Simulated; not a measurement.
# KCl, r2SCAN: a self-consistent calculation at fixed positions

Program: an electronic-structure code (development build), plane waves with its own PAW datasets. The cell is a known structure type with other elements put in, at an estimated volume. It was generated, and needn't be a real material.

## Input

Lengths are in Å, energies in eV and positions fractional. Keys for the starting density, mixing and convergence are left out.

```yaml
crystal:
  lattice:
    - [0.0, 3.175851, 3.175851]
    - [3.175851, 0.0, 3.175851]
    - [3.175851, 3.175851, 0.0]
  atoms:
    - { symbol: K, position: [0.0, 0.0, 0.0] }
    - { symbol: Cl, position: [0.5, 0.5, 0.5] }
kpoints:
  mp_grid: { grid: [5, 5, 5], shift: [0.0, 0.0, 0.0] }
magnetization:
  spin_polarized: false
scf:
  occupations: { method: fermi_dirac }
  lower_state_search: "off"
hamiltonian:
  pseudopotentials: { kind: paw }
  xc: r2scan
basis:
  ecutwfc: 500
```

## Result

- Free energy: -2630.4703 eV per cell, -1315.2351 eV per atom (its zero depends on the PAW datasets)
- Energy extrapolated to zero smearing: -2630.4703 eV per cell
- Valence electrons: 16
- k-points at the start of the run: 10
- Spin: not polarised

Electrons near each atom are the smooth valence density's integral over a sphere (radii in Å: K 1.40, Cl 1.28). The spheres may overlap, only waves up to 11 Å⁻¹ are summed, and the values aren't ionic charges.

| Atom | Electrons |
|---|---|
| K 1 | 7.82 |
| Cl 2 | 6.23 |

Long-wave Fourier components of the smooth valence density, as its integral over the cell times exp(-iG·r), in electrons:

| h k l | d, Å | Re | Im |
|---|---|---|---|
| 0 0 1 | 3.667 | 1.36 | 0.00 |
| 0 1 0 | 3.667 | 1.36 | 0.00 |
| 1 0 0 | 3.667 | 1.36 | 0.00 |
| 1 1 1 | 3.667 | 1.36 | 0.00 |
| 0 1 1 | 3.176 | 9.18 | 0.00 |
| 1 0 1 | 3.176 | 9.18 | 0.00 |
| 1 1 0 | 3.176 | 9.18 | 0.00 |
| 0 1 -1 | 2.246 | 5.54 | 0.00 |
| 1 0 -1 | 2.246 | 5.54 | 0.00 |
| 1 1 2 | 2.246 | 5.54 | 0.00 |
| 1 2 1 | 2.246 | 5.54 | 0.00 |
| 1 -1 0 | 2.246 | 5.54 | 0.00 |
| 2 1 1 | 2.246 | 5.54 | 0.00 |
| 0 1 2 | 1.915 | 1.58 | 0.00 |

This state isn't known to be the ground state.
